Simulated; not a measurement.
# TaSb3, r2SCAN: a self-consistent calculation at fixed positions

Program: an electronic-structure code (development build), plane waves with its own PAW datasets. The cell is a known structure type with other elements put in, then strained and with its atoms displaced. It was generated, and needn't be a real material.

## Input

Lengths are in Å, energies in eV and positions fractional. Keys for the starting density, mixing and convergence are left out.

```yaml
crystal:
  lattice:
    - [-0.014804, 4.171546, -0.075554]
    - [4.351033, -0.014804, 0.213324]
    - [1.921172, 2.165832, -4.922499]
  atoms:
    - { symbol: Ta, position: [0.98416, 0.998144, 0.015477] }
    - { symbol: Sb, position: [0.494916, 0.532808, 0.026999] }
    - { symbol: Sb, position: [0.221081, 0.698162, 0.552868] }
    - { symbol: Sb, position: [0.764695, 0.192387, 0.464619] }
kpoints:
  mp_grid: { grid: [5, 5, 4], shift: [0.0, 0.5, 0.0] }
magnetization:
  spin_polarized: false
scf:
  occupations: { method: fermi_dirac, width: 0.0726 }
  lower_state_search: "off"
hamiltonian:
  pseudopotentials: { kind: paw }
  xc: r2scan
basis:
  ecutwfc: 500
```

## Result

- Free energy: -29438.7361 eV per cell, -7359.6840 eV per atom (its zero depends on the PAW datasets)
- Energy extrapolated to zero smearing: -29438.7089 eV per cell
- Valence electrons: 58
- k-points at the start of the run: 51
- Spin: not polarised

Electrons near each atom are the smooth valence density's integral over a sphere (radii in Å: Ta 1.40, Sb 1.40). The spheres may overlap, only waves up to 11 Å⁻¹ are summed, and the values aren't ionic charges.

| Atom | Electrons |
|---|---|
| Ta 1 | 11.00 |
| Sb 2 | 13.25 |
| Sb 3 | 13.16 |
| Sb 4 | 13.21 |

Long-wave Fourier components of the smooth valence density, as its integral over the cell times exp(-iG·r), in electrons:

| h k l | d, Å | Re | Im |
|---|---|---|---|
| 0 0 1 | 4.971 | -1.39 | -1.73 |
| 0 1 0 | 4.125 | -1.64 | 2.49 |
| 1 0 1 | 3.894 | 0.83 | 1.45 |
| 0 1 1 | 3.838 | -7.47 | 1.43 |
| 1 0 0 | 3.798 | 0.58 | 0.65 |
| 1 -1 0 | 3.012 | -1.69 | 7.86 |
| 1 1 1 | 2.999 | -1.75 | -8.61 |
| 0 1 -1 | 2.767 | 1.43 | 2.69 |
| 1 -1 1 | 2.690 | 28.7 | -5.06 |
| 1 0 2 | 2.640 | -8.48 | 2.29 |
| 1 1 0 | 2.617 | 27.6 | 5.18 |
| 1 0 -1 | 2.551 | -8.55 | -1.08 |
| 1 1 2 | 2.521 | 24.8 | -0.38 |
| 0 1 2 | 2.516 | 6.35 | 4.97 |

This state isn't known to be the ground state.
